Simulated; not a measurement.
# Mg8Au4, RPBE: a self-consistent calculation at fixed positions

Program: an electronic-structure code (development build), plane waves with its own PAW datasets. The cell is strained, with displaced atoms. It was generated, and needn't be a real material.

## Input

Lengths are in Å, energies in eV and positions fractional. Keys for the starting density, mixing and convergence are left out.

```yaml
crystal:
  lattice:
    - [6.029281, 0.001249, -0.08863]
    - [0.000924, 4.455755, 0.097983]
    - [-0.11968, 0.178971, 8.185619]
  atoms:
    - { symbol: Mg, position: [0.844785, 0.163973, 0.035688] }
    - { symbol: Mg, position: [0.652555, 0.789215, 0.566756] }
    - { symbol: Mg, position: [0.336685, 0.290592, 0.43465] }
    - { symbol: Mg, position: [0.189357, 0.696913, 0.96279] }
    - { symbol: Au, position: [0.282121, 0.17683, 0.054056] }
    - { symbol: Au, position: [0.198315, 0.705472, 0.531003] }
    - { symbol: Au, position: [0.769531, 0.259268, 0.377613] }
    - { symbol: Au, position: [0.723143, 0.732271, 0.913619] }
    - { symbol: Mg, position: [0.437466, 0.253095, 0.77444] }
    - { symbol: Mg, position: [0.012218, 0.709164, 0.270281] }
    - { symbol: Mg, position: [0.016567, 0.303052, 0.708309] }
    - { symbol: Mg, position: [0.524843, 0.826966, 0.203862] }
kpoints:
  mp_grid: { grid: [3, 4, 3], shift: [0.0, 0.0, 0.5] }
magnetization:
  spin_polarized: false
scf:
  occupations: { method: gaussian, width: 0.1136 }
  lower_state_search: "off"
hamiltonian:
  pseudopotentials: { kind: paw }
  xc: rpbe
basis:
  ecutwfc: 420
```

## Result

- Free energy: -68068.1323 eV per cell, -5672.3444 eV per atom (its zero depends on the PAW datasets)
- Energy extrapolated to zero smearing: -68068.1230 eV per cell
- Valence electrons: 156
- k-points at the start of the run: 19
- Spin: not polarised

Electrons near each atom are the smooth valence density's integral over a sphere (radii in Å: Mg 1.40, Au 1.40). The spheres may overlap, only waves up to 11 Å⁻¹ are summed, and the values aren't ionic charges.

| Atom | Electrons |
|---|---|
| Mg 1 | 9.37 |
| Mg 2 | 9.02 |
| Mg 3 | 9.47 |
| Mg 4 | 9.40 |
| Au 5 | 18.14 |
| Au 6 | 18.10 |
| Au 7 | 17.93 |
| Au 8 | 17.97 |
| Mg 9 | 9.11 |
| Mg 10 | 9.23 |
| Mg 11 | 9.04 |
| Mg 12 | 9.20 |

Long-wave Fourier components of the smooth valence density, as its integral over the cell times exp(-iG·r), in electrons:

| h k l | d, Å | Re | Im |
|---|---|---|---|
| 0 0 1 | 8.177 | 3.36 | -5.46 |
| 1 0 0 | 6.027 | 0.51 | -4.01 |
| 1 0 -1 | 4.921 | -5.15 | 3.08 |
| 1 0 1 | 4.785 | 0.82 | 0.66 |
| 0 1 0 | 4.452 | 0.33 | 0.90 |
| 0 0 2 | 4.088 | 28.2 | 8.84 |
| 0 1 1 | 3.985 | 8.48 | -7.96 |
| 0 1 -1 | 3.840 | 16.4 | 6.53 |
| 1 1 0 | 3.584 | -12.7 | 7.10 |
| 1 -1 0 | 3.579 | -5.00 | 3.44 |
| 1 0 -2 | 3.431 | 21.4 | -12.6 |
| 1 -1 -1 | 3.344 | 25.9 | -17.7 |
| 1 0 2 | 3.338 | -19.4 | -12.9 |
| 1 1 1 | 3.304 | -17.3 | -19.7 |

This state isn't known to be the ground state.
